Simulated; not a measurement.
# Br4Na4, PBE: a self-consistent calculation at fixed positions

Program: an electronic-structure code (development build), plane waves with its own PAW datasets. The cell is disordered. It was generated, and needn't be a real material.

## Input

Lengths are in Å, energies in eV and positions fractional. Keys for the starting density, mixing and convergence are left out.

```yaml
crystal:
  lattice:
    - [6.915838, -0.553519, 0.358347]
    - [0.64301, 6.083325, -1.011916]
    - [0.484092, -0.212979, 5.556265]
  atoms:
    - { symbol: Br, position: [0.575889, 0.378783, 0.29065] }
    - { symbol: Br, position: [0.762213, 0.738168, 0.864114] }
    - { symbol: Br, position: [0.92681, 0.140133, 0.173821] }
    - { symbol: Br, position: [0.723943, 0.276896, 0.789611] }
    - { symbol: Na, position: [0.104283, 0.874744, 0.512926] }
    - { symbol: Na, position: [0.358225, 0.017697, 0.994443] }
    - { symbol: Na, position: [0.610542, 0.878699, 0.420739] }
    - { symbol: Na, position: [0.289857, 0.481789, 0.776726] }
kpoints:
  mp_grid: { grid: [3, 3, 4], shift: [0.5, 0.0, 0.5] }
magnetization:
  spin_polarized: false
scf:
  occupations: { method: fermi_dirac }
  lower_state_search: "off"
hamiltonian:
  pseudopotentials: { kind: paw }
  xc: pbe
basis:
  ecutwfc: 420
```

## Result

- Free energy: -17082.5156 eV per cell, -2135.3145 eV per atom (its zero depends on the PAW datasets)
- Energy extrapolated to zero smearing: -17082.4434 eV per cell
- Valence electrons: 64
- k-points at the start of the run: 18
- Spin: not polarised

Electrons near each atom are the smooth valence density's integral over a sphere (radii in Å: Br 1.40, Na 1.40). The spheres may overlap, only waves up to 11 Å⁻¹ are summed, and the values aren't ionic charges.

| Atom | Electrons |
|---|---|
| Br 1 | 6.07 |
| Br 2 | 6.06 |
| Br 3 | 6.06 |
| Br 4 | 6.07 |
| Na 5 | 8.18 |
| Na 6 | 8.22 |
| Na 7 | 8.21 |
| Na 8 | 8.14 |

Long-wave Fourier components of the smooth valence density, as the integral over the cell of the density times exp(-iG·r), in electrons:

| h k l | d, Å | Re | Im |
|---|---|---|---|
| 1 0 0 | 6.871 | -7.48 | 3.38 |
| 0 1 0 | 6.080 | 9.66 | 1.05 |
| 0 0 1 | 5.420 | 0.37 | 4.18 |
| 1 1 0 | 4.658 | 4.85 | 2.03 |
| 1 0 1 | 4.595 | 2.98 | -1.02 |
| 0 1 -1 | 4.506 | 0.77 | -0.05 |
| 1 -1 0 | 4.455 | 1.89 | -1.36 |
| 1 0 -1 | 3.981 | -8.68 | -3.29 |
| 1 -1 1 | 3.932 | -2.56 | -2.30 |
| 0 1 1 | 3.703 | -3.82 | -18.3 |
| 1 1 -1 | 3.624 | 0.78 | -4.25 |
| 1 1 1 | 3.448 | -13.8 | -5.96 |
| 2 0 0 | 3.436 | -6.85 | -4.13 |
| 2 0 1 | 3.116 | -13.1 | 6.34 |

This state isn't known to be the ground state.
